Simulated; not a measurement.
# As4La2, PBE: a self-consistent calculation at fixed positions

Program: an electronic-structure code (development build), plane waves with its own PAW datasets. The cell is a known structure type with other elements put in, then strained and with its atoms displaced. It was generated, and needn't be a real material.

## Input

Lengths are in Å, energies in eV and positions fractional. Keys for the starting density, mixing and convergence are left out.

```yaml
crystal:
  lattice:
    - [0.003039, 4.038776, 3.942255]
    - [4.032799, 0.022257, 3.923037]
    - [4.111827, 4.098586, -0.056771]
  atoms:
    - { symbol: As, position: [0.655969, 0.612089, 0.603657] }
    - { symbol: As, position: [0.099662, 0.584077, 0.662275] }
    - { symbol: As, position: [0.637344, 0.664534, 0.07673] }
    - { symbol: As, position: [0.6319, 0.116675, 0.637747] }
    - { symbol: La, position: [0.002828, 0.04056, 0.971504] }
    - { symbol: La, position: [0.229938, 0.27119, 0.24984] }
kpoints:
  mp_grid: { grid: [4, 4, 4], shift: [0.5, 0.0, 0.0] }
magnetization:
  spin_polarized: false
scf:
  occupations: { method: fermi_dirac }
  lower_state_search: "off"
hamiltonian:
  pseudopotentials: { kind: paw }
  xc: pbe
basis:
  ecutwfc: 420
```

## Result

- Free energy: -31927.3647 eV per cell, -5321.2275 eV per atom (its zero depends on the PAW datasets)
- Energy extrapolated to zero smearing: -31927.2958 eV per cell
- Valence electrons: 82
- k-points at the start of the run: 32
- Spin: not polarised

Electrons near each atom are the smooth valence density's integral over a sphere (radii in Å: As 1.40, La 1.40). The spheres may overlap, only waves up to 11 Å⁻¹ are summed, and the values aren't ionic charges.

| Atom | Electrons |
|---|---|
| As 1 | 14.06 |
| As 2 | 14.16 |
| As 3 | 14.12 |
| As 4 | 14.08 |
| La 5 | 8.37 |
| La 6 | 8.30 |

Long-wave Fourier components of the smooth valence density, as its integral over the cell times exp(-iG·r), in electrons:

| h k l | d, Å | Re | Im |
|---|---|---|---|
| 0 0 1 | 4.727 | -6.66 | 16.3 |
| 1 1 1 | 4.638 | -9.95 | -11.8 |
| 1 0 0 | 4.636 | -5.55 | 14.7 |
| 0 1 0 | 4.606 | -11.7 | 8.10 |
| 0 1 1 | 4.070 | 2.59 | 0.59 |
| 1 0 1 | 4.057 | -3.91 | -0.01 |
| 1 1 0 | 3.960 | -10.1 | -1.90 |
| 1 1 2 | 2.902 | 7.78 | -5.91 |
| 1 0 -1 | 2.865 | 7.99 | -3.18 |
| 0 1 -1 | 2.847 | 7.06 | 5.81 |
| 1 -1 0 | 2.845 | 6.52 | 2.76 |
| 2 1 1 | 2.821 | 7.49 | -3.57 |
| 1 2 1 | 2.812 | 5.45 | -1.02 |
| 0 1 2 | 2.476 | 11.0 | 18.0 |

This state isn't known to be the ground state.
